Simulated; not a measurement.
# AgSb, PBE: a self-consistent calculation at fixed positions

Program: an electronic-structure code (development build), plane waves with its own PAW datasets. The cell is a known structure type with other elements put in, then strained and with its atoms displaced. It was generated, and needn't be a real material.

## Input

Lengths are in Å, energies in eV and positions fractional. Keys for the starting density, mixing and convergence are left out.

```yaml
crystal:
  lattice:
    - [3.679412, 0.023686, -0.013017]
    - [0.023686, 3.69881, -0.015255]
    - [-0.013017, -0.015255, 3.681463]
  atoms:
    - { symbol: Ag, position: [0.008074, 0.023977, 0.988641] }
    - { symbol: Sb, position: [0.485044, 0.546944, 0.532698] }
kpoints:
  mp_grid: { grid: [5, 5, 5], shift: [0.5, 0.5, 0.0] }
magnetization:
  spin_polarized: false
scf:
  occupations: { method: fermi_dirac }
  lower_state_search: "off"
hamiltonian:
  pseudopotentials: { kind: paw }
  xc: pbe
basis:
  ecutwfc: 420
```

## Result

- Free energy: -14074.5621 eV per cell, -7037.2811 eV per atom (its zero depends on the PAW datasets)
- Energy extrapolated to zero smearing: -14074.5422 eV per cell
- Valence electrons: 34
- k-points at the start of the run: 63
- Spin: not polarised

Electrons near each atom are the smooth valence density's integral over a sphere (radii in Å: Ag 1.40, Sb 1.40). The spheres may overlap, only waves up to 11 Å⁻¹ are summed, and the values aren't ionic charges.

| Atom | Electrons |
|---|---|
| Ag 1 | 17.91 |
| Sb 2 | 12.90 |

Long-wave Fourier components of the smooth valence density, as its integral over the cell times exp(-iG·r), in electrons:

| h k l | d, Å | Re | Im |
|---|---|---|---|
| 0 1 0 | 3.699 | 4.34 | 0.84 |
| 0 0 1 | 3.681 | 4.26 | 3.12 |
| 1 0 0 | 3.679 | 4.08 | -1.69 |
| 1 1 0 | 2.625 | 18.8 | -3.83 |
| 0 1 -1 | 2.620 | 18.8 | -3.19 |
| 1 0 -1 | 2.611 | 18.6 | 0.90 |
| 0 1 1 | 2.599 | 18.0 | -4.58 |
| 1 0 1 | 2.593 | 18.9 | -0.62 |
| 1 -1 0 | 2.592 | 18.3 | 4.03 |
| 1 1 -1 | 2.148 | 2.48 | -2.50 |
| 1 1 1 | 2.127 | 3.21 | 1.31 |
| 1 -1 1 | 2.120 | 2.74 | 0.40 |
| 1 -1 -1 | 2.118 | 3.83 | -3.24 |
| 0 2 0 | 1.849 | 11.6 | -5.19 |

This state isn't known to be the ground state.
